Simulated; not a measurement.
# SiFe2Ru, a composed functional: a self-consistent calculation at fixed positions

Program: an electronic-structure code (development build), plane waves with its own PAW datasets. The cell is a known structure type with other elements put in, at an estimated volume. It was generated, and needn't be a real material.

## Input

Lengths are in Å, energies in eV and positions fractional. Keys for the starting density, mixing and convergence are left out.

```yaml
crystal:
  lattice:
    - [0.0, 2.91393, 2.91393]
    - [2.91393, 0.0, 2.91393]
    - [2.91393, 2.91393, 0.0]
  atoms:
    - { symbol: Si, position: [0.5, 0.5, 0.5] }
    - { symbol: Fe, position: [0.25, 0.25, 0.25] }
    - { symbol: Fe, position: [0.75, 0.75, 0.75] }
    - { symbol: Ru, position: [0.0, 0.0, 0.0] }
kpoints:
  mp_grid: { grid: [5, 5, 5], shift: [0.0, 0.0, 0.0] }
magnetization:
  spin_polarized: false
scf:
  occupations: { method: fermi_dirac, width: 0.0821 }
  lower_state_search: "off"
hamiltonian:
  pseudopotentials: { kind: paw }
  xc:
    exchange: { pbe: { weight: 1.0, kappa: 1.205, mu: 0.1988 } }
    correlation: { pbe: { weight: 1.0, beta: 0.0721 } }
basis:
  ecutwfc: 420
```

## Result

- Free energy: -15448.7981 eV per cell, -3862.1995 eV per atom (its zero depends on the PAW datasets)
- Energy extrapolated to zero smearing: -15448.6748 eV per cell
- Valence electrons: 52
- k-points at the start of the run: 10
- Spin: not polarised

Electrons near each atom are the smooth valence density's integral over a sphere (radii in Å: Si 1.40, Fe 1.40, Ru 1.40). The spheres may overlap, only waves up to 11 Å⁻¹ are summed, and the values aren't ionic charges.

| Atom | Electrons |
|---|---|
| Si 1 | 3.64 |
| Fe 2 | 16.09 |
| Fe 3 | 16.09 |
| Ru 4 | 15.40 |

Long-wave Fourier components of the smooth valence density, as its integral over the cell times exp(-iG·r), in electrons:

| h k l | d, Å | Re | Im |
|---|---|---|---|
| 0 0 1 | 3.365 | 9.21 | 0.00 |
| 0 1 0 | 3.365 | 9.21 | 0.00 |
| 1 0 0 | 3.365 | 9.21 | 0.00 |
| 1 1 1 | 3.365 | 9.21 | 0.00 |
| 0 1 1 | 2.914 | -12.2 | 0.00 |
| 1 0 1 | 2.914 | -12.2 | 0.00 |
| 1 1 0 | 2.914 | -12.2 | 0.00 |
| 0 1 -1 | 2.061 | 23.3 | 0.00 |
| 1 0 -1 | 2.061 | 23.3 | 0.00 |
| 1 1 2 | 2.061 | 23.3 | 0.00 |
| 1 2 1 | 2.061 | 23.3 | 0.00 |
| 1 -1 0 | 2.061 | 23.3 | 0.00 |
| 2 1 1 | 2.061 | 23.3 | 0.00 |
| 0 1 2 | 1.757 | 4.66 | 0.00 |

This state isn't known to be the ground state.
